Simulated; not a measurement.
# Eu2As2O8, r2SCAN: a self-consistent calculation at fixed positions

Program: an electronic-structure code (development build), plane waves with its own PAW datasets. The cell is disordered. It was generated, and needn't be a real material.

## Input

Lengths are in Å, energies in eV and positions fractional. Keys for the starting density, mixing and convergence are left out.

```yaml
crystal:
  lattice:
    - [6.702717, -0.622518, -1.051821]
    - [-0.727643, 4.598272, -0.400362]
    - [-0.790074, -0.278555, 5.564277]
  atoms:
    - { symbol: Eu, position: [0.902024, 0.175182, 0.195487] }
    - { symbol: Eu, position: [0.459261, 0.391396, 0.229403] }
    - { symbol: As, position: [0.185743, 0.788093, 0.233866] }
    - { symbol: As, position: [0.282203, 0.166525, 0.634598] }
    - { symbol: O, position: [0.082479, 0.709825, 0.557849] }
    - { symbol: O, position: [0.885903, 0.975064, 0.630654] }
    - { symbol: O, position: [0.671145, 0.718627, 0.697224] }
    - { symbol: O, position: [0.826598, 0.333639, 0.685128] }
    - { symbol: O, position: [0.097265, 0.327733, 0.8485] }
    - { symbol: O, position: [0.869902, 0.630857, 0.9495] }
    - { symbol: O, position: [0.620069, 0.334889, 0.830303] }
    - { symbol: O, position: [0.409564, 0.676171, 0.734629] }
kpoints:
  mp_grid: { grid: [3, 4, 4], shift: [0.5, 0.5, 0.0] }
magnetization:
  spin_polarized: false
scf:
  occupations: { method: fermi_dirac }
  lower_state_search: standard
hamiltonian:
  pseudopotentials: { kind: paw }
  xc: r2scan
basis:
  ecutwfc: 500
```

## Result

- Free energy: -31799.1283 eV per cell, -2649.9274 eV per atom (its zero depends on the PAW datasets)
- Energy extrapolated to zero smearing: -31798.9560 eV per cell
- Valence electrons: 112
- k-points at the start of the run: 24
- Spin: not polarised

Electrons near each atom are the smooth valence density's integral over a sphere (radii in Å: Eu 1.40, As 1.40, O 0.95). The spheres may overlap, only waves up to 11 Å⁻¹ are summed, and the values aren't ionic charges.

| Atom | Electrons |
|---|---|
| Eu 1 | 14.63 |
| Eu 2 | 14.68 |
| As 3 | 14.13 |
| As 4 | 13.99 |
| O 5 | 5.45 |
| O 6 | 5.35 |
| O 7 | 5.36 |
| O 8 | 5.35 |
| O 9 | 5.46 |
| O 10 | 5.49 |
| O 11 | 5.48 |
| O 12 | 5.39 |

Long-wave Fourier components of the smooth valence density, as its integral over the cell times exp(-iG·r), in electrons:

| h k l | d, Å | Re | Im |
|---|---|---|---|
| 1 0 0 | 6.277 | 9.10 | -8.55 |
| 0 0 1 | 5.293 | -3.16 | 2.99 |
| 1 0 -1 | 4.899 | 9.47 | 12.9 |
| 0 1 0 | 4.465 | -5.88 | -11.8 |
| 1 -1 0 | 4.228 | 8.49 | -7.57 |
| 0 1 -1 | 3.786 | -9.56 | -1.43 |
| 1 0 1 | 3.525 | -6.17 | 5.48 |
| 1 -1 -1 | 3.365 | -4.08 | -3.43 |
| 1 -1 1 | 3.245 | -4.76 | 10.6 |
| 1 1 0 | 3.241 | 18.3 | 0.18 |
| 1 1 -1 | 3.238 | -9.09 | 25.2 |
| 2 0 -1 | 3.188 | 3.91 | 11.8 |
| 2 0 0 | 3.138 | -3.04 | 11.2 |
| 0 1 1 | 3.132 | -7.60 | -4.64 |

This state isn't known to be the ground state.
